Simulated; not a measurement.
# HoO6SbSr2, PBE: a self-consistent calculation at fixed positions

Program: an electronic-structure code (development build), plane waves with its own PAW datasets. The cell is a known structure type with other elements put in, at an estimated volume. It was generated, and needn't be a real material.

## Input

Lengths are in Å, energies in eV and positions fractional. Keys for the starting density, mixing and convergence are left out.

```yaml
crystal:
  lattice:
    - [0.0, 4.085152, 4.085152]
    - [4.085152, 0.0, 4.085152]
    - [4.085152, 4.085152, 0.0]
  atoms:
    - { symbol: Ho, position: [0.5, 0.5, 0.5] }
    - { symbol: O, position: [0.765, 0.235, 0.235] }
    - { symbol: O, position: [0.235, 0.765, 0.235] }
    - { symbol: O, position: [0.235, 0.765, 0.765] }
    - { symbol: O, position: [0.765, 0.235, 0.765] }
    - { symbol: O, position: [0.235, 0.235, 0.765] }
    - { symbol: O, position: [0.765, 0.765, 0.235] }
    - { symbol: Sb, position: [0.0, 0.0, 0.0] }
    - { symbol: Sr, position: [0.25, 0.25, 0.25] }
    - { symbol: Sr, position: [0.75, 0.75, 0.75] }
kpoints:
  mp_grid: { grid: [4, 4, 4], shift: [0.0, 0.0, 0.0] }
magnetization:
  spin_polarized: false
scf:
  occupations: { method: fermi_dirac }
  lower_state_search: "off"
hamiltonian:
  pseudopotentials: { kind: paw }
  xc: pbe
basis:
  ecutwfc: 420
```

## Result

- Free energy: -28303.9029 eV per cell, -2830.3903 eV per atom (its zero depends on the PAW datasets)
- Energy extrapolated to zero smearing: -28303.5259 eV per cell
- Valence electrons: 92
- k-points at the start of the run: 8
- Spin: not polarised

Electrons near each atom are the smooth valence density's integral over a sphere (radii in Å: Ho 1.40, O 0.95, Sb 1.40, Sr 1.40). The spheres may overlap, only waves up to 11 Å⁻¹ are summed, and the values aren't ionic charges.

| Atom | Electrons |
|---|---|
| Ho 1 | 19.41 |
| O 2 | 5.78 |
| O 3 | 5.78 |
| O 4 | 5.78 |
| O 5 | 5.78 |
| O 6 | 5.78 |
| O 7 | 5.78 |
| Sb 8 | 14.61 |
| Sr 9 | 7.98 |
| Sr 10 | 7.98 |

Long-wave Fourier components of the smooth valence density, as the integral over the cell of the density times exp(-iG·r), in electrons:

| h k l | d, Å | Re | Im |
|---|---|---|---|
| 0 0 1 | 4.717 | -2.48 | 0.00 |
| 0 1 0 | 4.717 | -2.48 | 0.00 |
| 1 0 0 | 4.717 | -2.48 | 0.00 |
| 1 1 1 | 4.717 | -2.48 | 0.00 |
| 0 1 1 | 4.085 | 25.0 | 0.00 |
| 1 0 1 | 4.085 | 25.0 | 0.00 |
| 1 1 0 | 4.085 | 25.0 | 0.00 |
| 0 1 -1 | 2.889 | 21.9 | 0.00 |
| 1 0 -1 | 2.889 | 21.9 | 0.00 |
| 1 1 2 | 2.889 | 21.9 | 0.00 |
| 1 2 1 | 2.889 | 21.9 | 0.00 |
| 1 -1 0 | 2.889 | 21.9 | 0.00 |
| 2 1 1 | 2.889 | 21.9 | 0.00 |
| 0 1 2 | 2.463 | -4.94 | 0.00 |

This state isn't known to be the ground state. Spin polarisation was switched off, and a magnetic state may lie much lower.
